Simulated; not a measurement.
# Ti2As2Te2, PBE: a self-consistent calculation at fixed positions

Program: an electronic-structure code (development build), plane waves with its own PAW datasets. The cell is strained, with displaced atoms. It was generated, and needn't be a real material.

## Input

Lengths are in Å, energies in eV and positions fractional. Keys for the starting density, mixing and convergence are left out.

```yaml
crystal:
  lattice:
    - [-0.01282, 5.196455, 0.018108]
    - [3.550848, -0.008727, 0.045545]
    - [1.687472, 2.571796, -6.394352]
  atoms:
    - { symbol: Ti, position: [0.112904, 0.601791, 0.764569] }
    - { symbol: Ti, position: [0.877275, 0.378081, 0.239495] }
    - { symbol: As, position: [0.266501, 0.988129, 0.001172] }
    - { symbol: As, position: [0.749749, 0.999805, 0.998801] }
    - { symbol: Te, position: [0.296758, 0.292873, 0.419234] }
    - { symbol: Te, position: [0.704464, 0.708335, 0.582793] }
kpoints:
  mp_grid: { grid: [4, 5, 3], shift: [0.0, 0.5, 0.5] }
magnetization:
  spin_polarized: false
scf:
  occupations: { method: fermi_dirac }
  lower_state_search: "off"
hamiltonian:
  pseudopotentials: { kind: paw }
  xc: pbe
basis:
  ecutwfc: 420
```

## Result

- Free energy: -28675.4974 eV per cell, -4779.2496 eV per atom (its zero depends on the PAW datasets)
- Energy extrapolated to zero smearing: -28675.4780 eV per cell
- Valence electrons: 86
- k-points at the start of the run: 31
- Spin: not polarised

Electrons near each atom are the smooth valence density's integral over a sphere (radii in Å: Ti 1.40, As 1.40, Te 1.40). The spheres may overlap, only waves up to 11 Å⁻¹ are summed, and the values aren't ionic charges.

| Atom | Electrons |
|---|---|
| Ti 1 | 10.97 |
| Ti 2 | 10.96 |
| As 3 | 14.17 |
| As 4 | 14.22 |
| Te 5 | 14.20 |
| Te 6 | 14.20 |

Long-wave Fourier components of the smooth valence density, as its integral over the cell times exp(-iG·r), in electrons:

| h k l | d, Å | Re | Im |
|---|---|---|---|
| 0 0 1 | 6.425 | 4.43 | 0.14 |
| 1 0 0 | 4.829 | 5.69 | 0.53 |
| 1 0 1 | 4.806 | 6.96 | 0.39 |
| 0 1 0 | 3.444 | 3.98 | 0.06 |
| 0 1 1 | 3.400 | 5.28 | 0.30 |
| 1 0 -1 | 3.317 | 4.08 | -0.34 |
| 1 0 2 | 3.294 | 2.47 | -0.20 |
| 0 0 2 | 3.212 | 16.1 | 0.26 |
| 1 -1 0 | 2.938 | 2.38 | 0.62 |
| 1 1 1 | 2.924 | 3.70 | -1.42 |
| 0 1 -1 | 2.768 | 39.1 | 1.36 |
| 0 1 2 | 2.700 | 38.9 | 0.84 |
| 1 -1 1 | 2.689 | -18.3 | 0.33 |
| 1 1 0 | 2.687 | -16.3 | -0.04 |

This state isn't known to be the ground state.
